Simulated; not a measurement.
# O4YClSb2, a composed functional: a self-consistent calculation at fixed positions

Program: an electronic-structure code (development build), plane waves with its own PAW datasets. The cell is a known structure type with other elements put in, then strained and with its atoms displaced. It was generated, and needn't be a real material.

## Input

Lengths are in Å, energies in eV and positions fractional. Keys for the starting density, mixing and convergence are left out.

```yaml
crystal:
  lattice:
    - [3.684583, 0.000134, -0.028863]
    - [0.000134, 3.716144, -0.012343]
    - [-0.066622, -0.02849, 8.395428]
  atoms:
    - { symbol: O, position: [0.501861, 0.997334, 0.846004] }
    - { symbol: O, position: [0.995988, 0.505436, 0.846322] }
    - { symbol: O, position: [0.514344, 0.01282, 0.155328] }
    - { symbol: O, position: [0.998333, 0.509822, 0.150019] }
    - { symbol: "Y", position: [0.996011, 0.005127, 0.99905] }
    - { symbol: Cl, position: [0.001745, 0.999507, 0.502198] }
    - { symbol: Sb, position: [0.500433, 0.499435, 0.716941] }
    - { symbol: Sb, position: [0.506511, 0.513343, 0.289062] }
kpoints:
  mp_grid: { grid: [5, 5, 2], shift: [0.5, 0.0, 0.5] }
magnetization:
  spin_polarized: false
scf:
  occupations: { method: fermi_dirac }
  lower_state_search: "off"
hamiltonian:
  pseudopotentials: { kind: paw }
  xc: { exchange: { b88: 0.63, rpw86: 0.37 }, correlation: pbe }
basis:
  ecutwfc: 420
```

## Result

- Free energy: -20278.0446 eV per cell, -2534.7556 eV per atom (its zero depends on the PAW datasets)
- Energy extrapolated to zero smearing: -20278.0446 eV per cell
- Valence electrons: 72
- k-points at the start of the run: 25
- Spin: not polarised

Electrons near each atom are the smooth valence density's integral over a sphere (radii in Å: O 0.95, Y 1.40, Cl 1.28, Sb 1.40). The spheres may overlap, only waves up to 11 Å⁻¹ are summed, and the values aren't ionic charges.

| Atom | Electrons |
|---|---|
| O 1 | 5.79 |
| O 2 | 5.79 |
| O 3 | 5.77 |
| O 4 | 5.77 |
| Y 5 | 9.29 |
| Cl 6 | 6.23 |
| Sb 7 | 13.10 |
| Sb 8 | 13.02 |

Long-wave Fourier components of the smooth valence density, as its integral over the cell times exp(-iG·r), in electrons:

| h k l | d, Å | Re | Im |
|---|---|---|---|
| 0 0 1 | 8.395 | 10.4 | 0.31 |
| 0 0 2 | 4.197 | -14.6 | 0.61 |
| 0 1 0 | 3.716 | -9.20 | 0.78 |
| 1 0 0 | 3.684 | -9.19 | 1.24 |
| 0 1 -1 | 3.406 | 5.78 | -0.20 |
| 1 0 -1 | 3.393 | 5.98 | 0.40 |
| 0 1 1 | 3.390 | 6.82 | -0.41 |
| 1 0 1 | 3.354 | 7.16 | 0.54 |
| 0 0 3 | 2.798 | -4.56 | -0.56 |
| 0 1 -2 | 2.792 | 23.2 | -0.30 |
| 1 0 -2 | 2.791 | 23.0 | 0.24 |
| 0 1 2 | 2.773 | 21.8 | -1.21 |
| 1 0 2 | 2.748 | 22.8 | -1.11 |
| 1 -1 0 | 2.616 | 6.54 | 0.12 |

This state isn't known to be the ground state.
